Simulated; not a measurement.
# Y4W2Si4C2, PBE with spin-orbit coupling: a self-consistent calculation at fixed positions

Program: an electronic-structure code (development build), plane waves with its own PAW datasets. The cell is a known structure type with other elements put in, at an estimated volume. It was generated, and needn't be a real material.

## Input

Lengths are in Å, energies in eV and positions fractional. Keys for the starting density, mixing and convergence are left out.

```yaml
crystal:
  lattice:
    - [6.970453, 0.0, 0.0]
    - [0.0, 6.970453, 0.0]
    - [0.0, 0.0, 4.207036]
  atoms:
    - { symbol: "Y", position: [0.17653, 0.67653, 0.5] }
    - { symbol: "Y", position: [0.32347, 0.17653, 0.5] }
    - { symbol: "Y", position: [0.82347, 0.32347, 0.5] }
    - { symbol: "Y", position: [0.67653, 0.82347, 0.5] }
    - { symbol: W, position: [0.0, 0.0, 0.0] }
    - { symbol: W, position: [0.5, 0.5, 0.0] }
    - { symbol: Si, position: [0.62546, 0.12546, 0.0] }
    - { symbol: Si, position: [0.87454, 0.62546, 0.0] }
    - { symbol: Si, position: [0.37454, 0.87454, 0.0] }
    - { symbol: Si, position: [0.12546, 0.37454, 0.0] }
    - { symbol: C, position: [0.0, 0.0, 0.5] }
    - { symbol: C, position: [0.5, 0.5, 0.5] }
kpoints:
  mp_grid: { grid: [3, 3, 4], shift: [0.5, 0.5, 0.0] }
magnetization:
  noncollinear: true
  spin_orbit: true
scf:
  occupations: { method: fermi_dirac }
hamiltonian:
  pseudopotentials: { kind: paw_fr }
  xc: pbe
basis:
  ecutwfc: 420
```

## Result

- Free energy: -39269.6876 eV per cell, -3272.4740 eV per atom (its zero depends on the PAW datasets)
- Energy extrapolated to zero smearing: -39269.6331 eV per cell
- Valence electrons: 96
- k-points at the start of the run: 9
- Spin: spinor wavefunctions, with every site's spin moment under 0.01 μB

Electrons near each atom are the smooth valence density's integral over a sphere (radii in Å: Y 1.40, W 1.40, Si 1.40, C 1.06). The spheres may overlap, only waves up to 11 Å⁻¹ are summed, and the values aren't ionic charges.

| Atom | Electrons |
|---|---|
| Y 1 | 9.03 |
| Y 2 | 9.03 |
| Y 3 | 9.03 |
| Y 4 | 9.03 |
| W 5 | 12.51 |
| W 6 | 12.51 |
| Si 7 | 3.50 |
| Si 8 | 3.50 |
| Si 9 | 3.50 |
| Si 10 | 3.50 |
| C 11 | 3.82 |
| C 12 | 3.82 |

Long-wave Fourier components of the smooth valence density, as its integral over the cell times exp(-iG·r), in electrons:

| h k l | d, Å | Re | Im |
|---|---|---|---|
| 1 1 0 | 4.929 | 16.9 | 0.00 |
| 1 -1 0 | 4.929 | 16.9 | 0.00 |
| 0 0 1 | 4.207 | -6.91 | 0.00 |
| 0 2 0 | 3.485 | 7.52 | 0.00 |
| 2 0 0 | 3.485 | 7.52 | 0.00 |
| 1 1 1 | 3.200 | 12.5 | 0.00 |
| 1 1 -1 | 3.200 | 12.5 | 0.00 |
| 1 -1 1 | 3.200 | 12.5 | 0.00 |
| 1 -1 -1 | 3.200 | 12.5 | 0.00 |
| 1 2 0 | 3.117 | -12.2 | 0.00 |
| 1 -2 0 | 3.117 | 12.2 | 0.00 |
| 2 1 0 | 3.117 | 12.2 | 0.00 |
| 2 -1 0 | 3.117 | -12.2 | 0.00 |
| 0 2 1 | 2.684 | 19.5 | 0.00 |

This state isn't known to be the ground state.
